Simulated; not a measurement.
# TaGa3, r2SCAN with spin-orbit coupling: a self-consistent calculation at fixed positions

Program: an electronic-structure code (development build), plane waves with its own PAW datasets. The cell is strained, with displaced atoms. It was generated, and needn't be a real material.

## Input

Lengths are in Å, energies in eV and positions fractional. Keys for the starting density, mixing and convergence are left out.

```yaml
crystal:
  lattice:
    - [0.005406, 3.763056, 0.027571]
    - [3.747167, 0.005406, -0.026123]
    - [1.906526, 1.852315, -4.349611]
  atoms:
    - { symbol: Ta, position: [0.993822, 0.000847, 0.00148] }
    - { symbol: Ga, position: [0.517991, 0.520459, 0.992836] }
    - { symbol: Ga, position: [0.259745, 0.740965, 0.493592] }
    - { symbol: Ga, position: [0.724793, 0.241174, 0.51964] }
kpoints:
  mp_grid: { grid: [5, 5, 4], shift: [0.0, 0.0, 0.0] }
magnetization:
  noncollinear: true
  spin_orbit: true
scf:
  occupations: { method: fermi_dirac }
hamiltonian:
  pseudopotentials: { kind: paw_fr }
  xc: r2scan
basis:
  ecutwfc: 500
```

## Result

- Free energy: -21284.4785 eV per cell, -5321.1196 eV per atom (its zero depends on the PAW datasets)
- Energy extrapolated to zero smearing: -21284.4629 eV per cell
- Valence electrons: 52
- k-points at the start of the run: 51
- Spin: spinor wavefunctions, with every site's spin moment under 0.01 μB

Electrons near each atom are the smooth valence density's integral over a sphere (radii in Å: Ta 1.40, Ga 1.40). The spheres may overlap, only waves up to 11 Å⁻¹ are summed, and the values aren't ionic charges.

| Atom | Electrons |
|---|---|
| Ta 1 | 11.27 |
| Ga 2 | 12.37 |
| Ga 3 | 12.28 |
| Ga 4 | 12.30 |

Long-wave Fourier components of the smooth valence density, as its integral over the cell times exp(-iG·r), in electrons:

| h k l | d, Å | Re | Im |
|---|---|---|---|
| 0 0 1 | 4.350 | -1.46 | 1.28 |
| 1 0 0 | 3.472 | -4.14 | 1.31 |
| 0 1 1 | 3.459 | -0.42 | 0.74 |
| 1 0 1 | 3.435 | -1.53 | 0.91 |
| 0 1 0 | 3.424 | -2.04 | 1.20 |
| 1 1 1 | 2.659 | -3.00 | -2.59 |
| 1 -1 0 | 2.651 | -2.78 | 0.51 |
| 1 0 -1 | 2.313 | -0.28 | 1.70 |
| 0 1 2 | 2.309 | -5.86 | 0.28 |
| 1 -1 -1 | 2.284 | 27.0 | 0.52 |
| 1 0 2 | 2.281 | -2.54 | 0.25 |
| 0 1 -1 | 2.278 | -4.49 | 1.22 |
| 1 1 0 | 2.269 | 26.8 | -0.09 |
| 1 1 2 | 2.268 | 27.1 | -0.75 |

This state isn't known to be the ground state.
